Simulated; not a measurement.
# AuCd, PBE: a self-consistent calculation at fixed positions

Program: an electronic-structure code (development build), plane waves with its own PAW datasets. The cell is a known structure type with other elements put in, at an estimated volume. It was generated, and needn't be a real material.

## Input

Lengths are in Å, energies in eV and positions fractional. Keys for the starting density, mixing and convergence are left out.

```yaml
crystal:
  lattice:
    - [3.292496, 0.0, 0.0]
    - [0.0, 3.292496, 0.0]
    - [0.0, 0.0, 3.292496]
  atoms:
    - { symbol: Au, position: [0.0, 0.0, 0.0] }
    - { symbol: Cd, position: [0.5, 0.5, 0.5] }
kpoints:
  mp_grid: { grid: [6, 6, 6], shift: [0.0, 0.0, 0.0] }
magnetization:
  spin_polarized: false
scf:
  occupations: { method: fermi_dirac }
  lower_state_search: "off"
hamiltonian:
  pseudopotentials: { kind: paw }
  xc: pbe
basis:
  ecutwfc: 420
```

## Result

- Free energy: -21404.0182 eV per cell, -10702.0091 eV per atom (its zero depends on the PAW datasets)
- Energy extrapolated to zero smearing: -21404.0059 eV per cell
- Valence electrons: 39
- k-points at the start of the run: 20
- Spin: not polarised

Electrons near each atom are the smooth valence density's integral over a sphere (radii in Å: Au 1.40, Cd 1.40). The spheres may overlap, only waves up to 11 Å⁻¹ are summed, and the values aren't ionic charges.

| Atom | Electrons |
|---|---|
| Au 1 | 17.89 |
| Cd 2 | 18.85 |

Long-wave Fourier components of the smooth valence density, as its integral over the cell times exp(-iG·r), in electrons:

| h k l | d, Å | Re | Im |
|---|---|---|---|
| 0 0 1 | 3.292 | -1.61 | 0.00 |
| 0 1 0 | 3.292 | -1.61 | 0.00 |
| 1 0 0 | 3.292 | -1.61 | 0.00 |
| 0 1 1 | 2.328 | 19.8 | 0.00 |
| 0 1 -1 | 2.328 | 19.8 | 0.00 |
| 1 0 1 | 2.328 | 19.8 | 0.00 |
| 1 0 -1 | 2.328 | 19.8 | 0.00 |
| 1 1 0 | 2.328 | 19.8 | 0.00 |
| 1 -1 0 | 2.328 | 19.8 | 0.00 |
| 1 1 1 | 1.901 | -2.23 | 0.00 |
| 1 1 -1 | 1.901 | -2.23 | 0.00 |
| 1 -1 1 | 1.901 | -2.23 | 0.00 |
| 1 -1 -1 | 1.901 | -2.23 | 0.00 |
| 0 0 2 | 1.646 | 11.8 | 0.00 |

This state isn't known to be the ground state.
